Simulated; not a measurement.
# Ga12Mg12La12, a composed functional: a self-consistent calculation at fixed positions

Program: an electronic-structure code (development build), plane waves with its own PAW datasets. The cell is a slab in vacuum. It was generated, and needn't be a real material.

## Input

Lengths are in Å, energies in eV and positions fractional. Keys for the starting density, mixing and convergence are left out.

```yaml
crystal:
  lattice:
    - [7.733125, 0.0, 0.0]
    - [3.875525, 8.246204, 0.0]
    - [0.0, 0.0, 31.85721504]
  atoms:
    - { symbol: Ga, position: [0.540069, 0.908292, 0.3495127] }
    - { symbol: Ga, position: [0.367492, 0.261788, 0.46807] }
    - { symbol: Ga, position: [0.224518, 0.56605, 0.59142747] }
    - { symbol: Ga, position: [0.033286, 0.902208, 0.71364533] }
    - { symbol: Ga, position: [0.323215, 0.35931, 0.26681554] }
    - { symbol: Ga, position: [0.157755, 0.693977, 0.38839591] }
    - { symbol: Ga, position: [0.973121, 0.020356, 0.50761328] }
    - { symbol: Ga, position: [0.818693, 0.368201, 0.62788804] }
    - { symbol: Mg, position: [0.721986, 0.312172, 0.27925517] }
    - { symbol: Mg, position: [0.567931, 0.643684, 0.3984943] }
    - { symbol: Mg, position: [0.405531, 0.972502, 0.52193639] }
    - { symbol: Mg, position: [0.237614, 0.300101, 0.63850545] }
    - { symbol: Mg, position: [0.200849, 0.126926, 0.30874117] }
    - { symbol: Mg, position: [0.002153, 0.472142, 0.42490565] }
    - { symbol: Mg, position: [0.847429, 0.79554, 0.55319786] }
    - { symbol: Mg, position: [0.69987, 0.126186, 0.67276098] }
    - { symbol: Mg, position: [0.891569, 0.975759, 0.33920557] }
    - { symbol: Mg, position: [0.724595, 0.299086, 0.46097856] }
    - { symbol: Mg, position: [0.583078, 0.631594, 0.57559162] }
    - { symbol: Mg, position: [0.404408, 0.964167, 0.70315204] }
    - { symbol: Ga, position: [0.869368, 0.293507, 0.36792351] }
    - { symbol: Ga, position: [0.687902, 0.626608, 0.48955547] }
    - { symbol: Ga, position: [0.518398, 0.952546, 0.61019773] }
    - { symbol: Ga, position: [0.364815, 0.279705, 0.72867847] }
    - { symbol: La, position: [0.368259, 0.687902, 0.29823417] }
    - { symbol: La, position: [0.193339, 0.027919, 0.41859597] }
    - { symbol: La, position: [0.048016, 0.340959, 0.54327759] }
    - { symbol: La, position: [0.870491, 0.68583, 0.66193241] }
    - { symbol: La, position: [0.40074, 0.317768, 0.36409128] }
    - { symbol: La, position: [0.256004, 0.637238, 0.48840056] }
    - { symbol: La, position: [0.096472, 0.963684, 0.61276947] }
    - { symbol: La, position: [0.934609, 0.284824, 0.73318446] }
    - { symbol: La, position: [0.921126, 0.565037, 0.32146127] }
    - { symbol: La, position: [0.75942, 0.907393, 0.43771117] }
    - { symbol: La, position: [0.596941, 0.247748, 0.56008943] }
    - { symbol: La, position: [0.443771, 0.571084, 0.67956469] }
kpoints:
  mp_grid: { grid: [3, 3, 1], shift: [0.0, 0.0, 0.0] }
magnetization:
  spin_polarized: false
scf:
  occupations: { method: fermi_dirac }
  lower_state_search: "off"
hamiltonian:
  pseudopotentials: { kind: paw }
  xc: { exchange: b88, correlation: lyp }
efield:
  axis: 3
  dipole_correction: true
  amplitude: -0.046
basis:
  ecutwfc: 420
```

## Result

- Free energy: -143873.3642 eV per cell, -3996.4823 eV per atom (its zero depends on the PAW datasets)
- Energy extrapolated to zero smearing: -143872.8510 eV per cell
- Valence electrons: 408
- k-points at the start of the run: 5
- Spin: not polarised

Electrons near each atom are the smooth valence density's integral over a sphere (radii in Å: Ga 1.40, Mg 1.40, La 1.40). The spheres may overlap, only waves up to 11 Å⁻¹ are summed, and the values aren't ionic charges.

| Atom | Electrons |
|---|---|
| Ga 1 | 11.99 |
| Ga 2 | 11.99 |
| Ga 3 | 12.01 |
| Ga 4 | 11.86 |
| Ga 5 | 11.81 |
| Ga 6 | 12.04 |
| Ga 7 | 12.02 |
| Ga 8 | 12.05 |
| Mg 9 | 8.81 |
| Mg 10 | 8.90 |
| Mg 11 | 8.86 |
| Mg 12 | 8.89 |
| Mg 13 | 8.85 |
| Mg 14 | 8.91 |
| Mg 15 | 8.88 |
| Mg 16 | 8.88 |
| Mg 17 | 8.84 |
| Mg 18 | 8.86 |
| Mg 19 | 8.91 |
| Mg 20 | 8.81 |
| Ga 21 | 11.99 |
| Ga 22 | 11.96 |
| Ga 23 | 11.96 |
| Ga 24 | 11.80 |
| La 25 | 8.16 |
| La 26 | 8.19 |
| La 27 | 8.20 |
| La 28 | 8.19 |
| La 29 | 8.20 |
| La 30 | 8.18 |
| La 31 | 8.17 |
| La 32 | 8.15 |
| La 33 | 8.20 |
| La 34 | 8.19 |
| La 35 | 8.19 |
| La 36 | 8.17 |

Long-wave Fourier components of the smooth valence density, as the integral over the cell of the density times exp(-iG·r), in electrons:

| h k l | d, Å | Re | Im |
|---|---|---|---|
| 0 0 1 | 31.857 | -266 | 6.04 |
| 0 0 2 | 15.929 | 12.5 | 0.27 |
| 0 0 3 | 10.619 | 84.0 | -6.77 |
| 0 1 0 | 8.246 | -4.69 | -23.9 |
| 0 1 1 | 7.983 | 3.40 | 17.5 |
| 0 1 -1 | 7.983 | 1.97 | -16.9 |
| 0 0 4 | 7.964 | -14.9 | -0.94 |
| 0 1 2 | 7.323 | -2.69 | 22.4 |
| 0 1 -2 | 7.323 | -1.71 | 31.4 |
| 1 1 0 | 7.005 | -2.31 | -0.57 |
| 1 0 0 | 6.999 | -4.26 | -7.47 |
| 1 1 1 | 6.841 | 0.49 | 2.80 |
| 1 1 -1 | 6.841 | 8.22 | 7.24 |
| 1 0 1 | 6.836 | -0.54 | -3.82 |

This state isn't known to be the ground state.
